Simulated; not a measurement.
# Zr2I6, r2SCAN: a self-consistent calculation at fixed positions

Program: an electronic-structure code (development build), plane waves with its own PAW datasets. The cell is strained, with displaced atoms. It was generated, and needn't be a real material.

## Input

Lengths are in Å, energies in eV and positions fractional. Keys for the starting density, mixing and convergence are left out.

```yaml
crystal:
  lattice:
    - [3.56283, 6.515632, -0.225509]
    - [-3.658154, 6.570667, 0.024033]
    - [-0.228547, -0.106535, 6.477811]
  atoms:
    - { symbol: Zr, position: [0.991133, 0.99398, 0.015575] }
    - { symbol: Zr, position: [0.028228, 0.987063, 0.511041] }
    - { symbol: I, position: [0.315791, 0.678706, 0.227239] }
    - { symbol: I, position: [0.33105, 0.001092, 0.753567] }
    - { symbol: I, position: [0.975698, 0.335375, 0.247258] }
    - { symbol: I, position: [0.663329, 0.31963, 0.754479] }
    - { symbol: I, position: [0.675238, 0.003543, 0.231285] }
    - { symbol: I, position: [0.001595, 0.683824, 0.740301] }
kpoints:
  mp_grid: { grid: [3, 3, 3], shift: [0.5, 0.0, 0.0] }
magnetization:
  spin_polarized: false
scf:
  occupations: { method: fermi_dirac }
  lower_state_search: "off"
hamiltonian:
  pseudopotentials: { kind: paw }
  xc: r2scan
basis:
  ecutwfc: 500
```

## Result

- Free energy: -53566.5151 eV per cell, -6695.8144 eV per atom (its zero depends on the PAW datasets)
- Energy extrapolated to zero smearing: -53566.5024 eV per cell
- Valence electrons: 126
- k-points at the start of the run: 14
- Spin: not polarised

Electrons near each atom are the smooth valence density's integral over a sphere (radii in Å: Zr 1.40, I 1.40). The spheres may overlap, only waves up to 11 Å⁻¹ are summed, and the values aren't ionic charges.

| Atom | Electrons |
|---|---|
| Zr 1 | 10.06 |
| Zr 2 | 9.94 |
| I 3 | 15.22 |
| I 4 | 15.16 |
| I 5 | 15.13 |
| I 6 | 15.16 |
| I 7 | 15.16 |
| I 8 | 15.16 |

Long-wave Fourier components of the smooth valence density, as the integral over the cell of the density times exp(-iG·r), in electrons:

| h k l | d, Å | Re | Im |
|---|---|---|---|
| 1 1 0 | 6.540 | 24.3 | 2.44 |
| 0 0 1 | 6.463 | 3.96 | -0.05 |
| 0 1 0 | 6.357 | 23.1 | 1.43 |
| 1 0 0 | 6.268 | 21.4 | 0.36 |
| 1 0 -1 | 4.683 | -4.56 | 4.03 |
| 1 1 -1 | 4.674 | 3.61 | 3.19 |
| 0 1 1 | 4.640 | 1.22 | 1.36 |
| 1 1 1 | 4.524 | -0.18 | 0.63 |
| 0 1 -1 | 4.431 | 0.99 | -1.26 |
| 1 0 1 | 4.337 | 0.01 | -0.55 |
| 1 2 0 | 3.758 | -21.0 | 1.49 |
| 2 1 0 | 3.703 | -18.0 | -2.30 |
| 1 -1 0 | 3.603 | -23.3 | -4.15 |
| 2 1 -1 | 3.305 | 56.0 | 3.56 |

This state isn't known to be the ground state.
